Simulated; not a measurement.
# AgHo, r2SCAN: a self-consistent calculation at fixed positions

Program: an electronic-structure code (development build), plane waves with its own PAW datasets. The cell is a known structure type with other elements put in, at an estimated volume. It was generated, and needn't be a real material.

## Input

Lengths are in Å, energies in eV and positions fractional. Keys for the starting density, mixing and convergence are left out.

```yaml
crystal:
  lattice:
    - [3.525175, 0.0, 0.0]
    - [0.0, 3.525175, 0.0]
    - [0.0, 0.0, 3.525175]
  atoms:
    - { symbol: Ag, position: [0.0, 0.0, 0.0] }
    - { symbol: Ho, position: [0.5, 0.5, 0.5] }
kpoints:
  mp_grid: { grid: [5, 5, 5], shift: [0.0, 0.0, 0.0] }
magnetization:
  spin_polarized: false
scf:
  occupations: { method: gaussian, width: 0.0357 }
  lower_state_search: standard
hamiltonian:
  pseudopotentials: { kind: paw }
  xc: r2scan
basis:
  ecutwfc: 500
```

## Result

- Free energy: -18932.2877 eV per cell, -9466.1439 eV per atom (its zero depends on the PAW datasets)
- Energy extrapolated to zero smearing: -18932.2782 eV per cell
- Valence electrons: 40
- k-points at the start of the run: 63 (the crystal's symmetry wasn't imposed)
- Spin: not polarised

Electrons near each atom are the smooth valence density's integral over a sphere (radii in Å: Ag 1.40, Ho 1.40). The spheres may overlap, only waves up to 11 Å⁻¹ are summed, and the values aren't ionic charges.

| Atom | Electrons |
|---|---|
| Ag 1 | 18.24 |
| Ho 2 | 18.96 |

Long-wave Fourier components of the smooth valence density, as its integral over the cell times exp(-iG·r), in electrons:

| h k l | d, Å | Re | Im |
|---|---|---|---|
| 0 0 1 | 3.525 | -0.89 | 0.00 |
| 0 1 0 | 3.525 | -0.89 | 0.00 |
| 1 0 0 | 3.525 | -0.89 | 0.00 |
| 0 1 1 | 2.493 | 22.5 | 0.00 |
| 0 1 -1 | 2.493 | 22.5 | 0.00 |
| 1 0 1 | 2.493 | 22.5 | 0.00 |
| 1 0 -1 | 2.493 | 22.5 | 0.00 |
| 1 1 0 | 2.493 | 22.5 | 0.00 |
| 1 -1 0 | 2.493 | 22.5 | 0.00 |
| 1 1 1 | 2.035 | -1.22 | 0.00 |
| 1 1 -1 | 2.035 | -1.22 | 0.00 |
| 1 -1 1 | 2.035 | -1.22 | 0.00 |
| 1 -1 -1 | 2.035 | -1.22 | 0.00 |
| 0 0 2 | 1.763 | 14.8 | 0.00 |

This state isn't known to be the ground state.
